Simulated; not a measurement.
# Pb3I6, r2SCAN: a self-consistent calculation at fixed positions

Program: an electronic-structure code (development build), plane waves with its own PAW datasets. The cell is a slab in vacuum. It was generated, and needn't be a real material.

## Input

Lengths are in Å, energies in eV and positions fractional. Keys for the starting density, mixing and convergence are left out.

```yaml
crystal:
  lattice:
    - [4.441041, 0.0, 0.0]
    - [2.290738, 3.883574, 0.0]
    - [0.0, 0.0, 33.958832]
  atoms:
    - { symbol: Pb, position: [0.042119, 0.077892, 0.233544] }
    - { symbol: Pb, position: [0.179004, 0.073323, 0.43682] }
    - { symbol: Pb, position: [0.358104, 0.305723, 0.026263] }
    - { symbol: I, position: [0.219712, 0.124122, 0.592593] }
    - { symbol: I, position: [0.763479, 0.704634, 0.28095] }
    - { symbol: I, position: [0.367689, 0.383673, 0.176701] }
    - { symbol: I, position: [0.660284, 0.674425, 0.088293] }
    - { symbol: I, position: [0.507088, 0.325454, 0.384912] }
    - { symbol: I, position: [0.859331, 0.715307, 0.487566] }
kpoints:
  mp_grid: { grid: [5, 5, 1], shift: [0.5, 0.0, 0.0] }
magnetization:
  spin_polarized: false
scf:
  occupations: { method: gaussian, width: 0.1741 }
  lower_state_search: "off"
hamiltonian:
  pseudopotentials: { kind: paw }
  xc: r2scan
basis:
  ecutwfc: 500
```

## Result

- Free energy: -80933.3435 eV per cell, -8992.5937 eV per atom (its zero depends on the PAW datasets)
- Energy extrapolated to zero smearing: -80933.2766 eV per cell
- Valence electrons: 144
- k-points at the start of the run: 13
- Spin: not polarised

Electrons near each atom are the smooth valence density's integral over a sphere (radii in Å: Pb 1.40, I 1.40). The spheres may overlap, only waves up to 11 Å⁻¹ are summed, and the values aren't ionic charges.

| Atom | Electrons |
|---|---|
| Pb 1 | 11.91 |
| Pb 2 | 11.93 |
| Pb 3 | 11.78 |
| I 4 | 14.88 |
| I 5 | 15.14 |
| I 6 | 15.10 |
| I 7 | 15.02 |
| I 8 | 15.15 |
| I 9 | 15.11 |

Long-wave Fourier components of the smooth valence density, as its integral over the cell times exp(-iG·r), in electrons:

| h k l | d, Å | Re | Im |
|---|---|---|---|
| 0 0 1 | 33.959 | -22.8 | -65.3 |
| 0 0 2 | 16.979 | 16.1 | -15.7 |
| 0 0 3 | 11.320 | -9.69 | -6.78 |
| 0 0 4 | 8.490 | 7.60 | -1.23 |
| 0 0 5 | 6.792 | 17.8 | -29.4 |
| 0 0 6 | 5.660 | -23.4 | 0.19 |
| 0 0 7 | 4.851 | 3.31 | -12.3 |
| 0 0 8 | 4.245 | 5.86 | 4.27 |
| 1 1 0 | 3.885 | -27.7 | -2.36 |
| 0 1 0 | 3.884 | -4.36 | -10.2 |
| 1 1 1 | 3.860 | 12.7 | 9.71 |
| 1 1 -1 | 3.860 | -2.30 | 5.39 |
| 0 1 1 | 3.858 | -17.3 | 13.7 |
| 0 1 -1 | 3.858 | -19.4 | -10.7 |

This state isn't known to be the ground state.
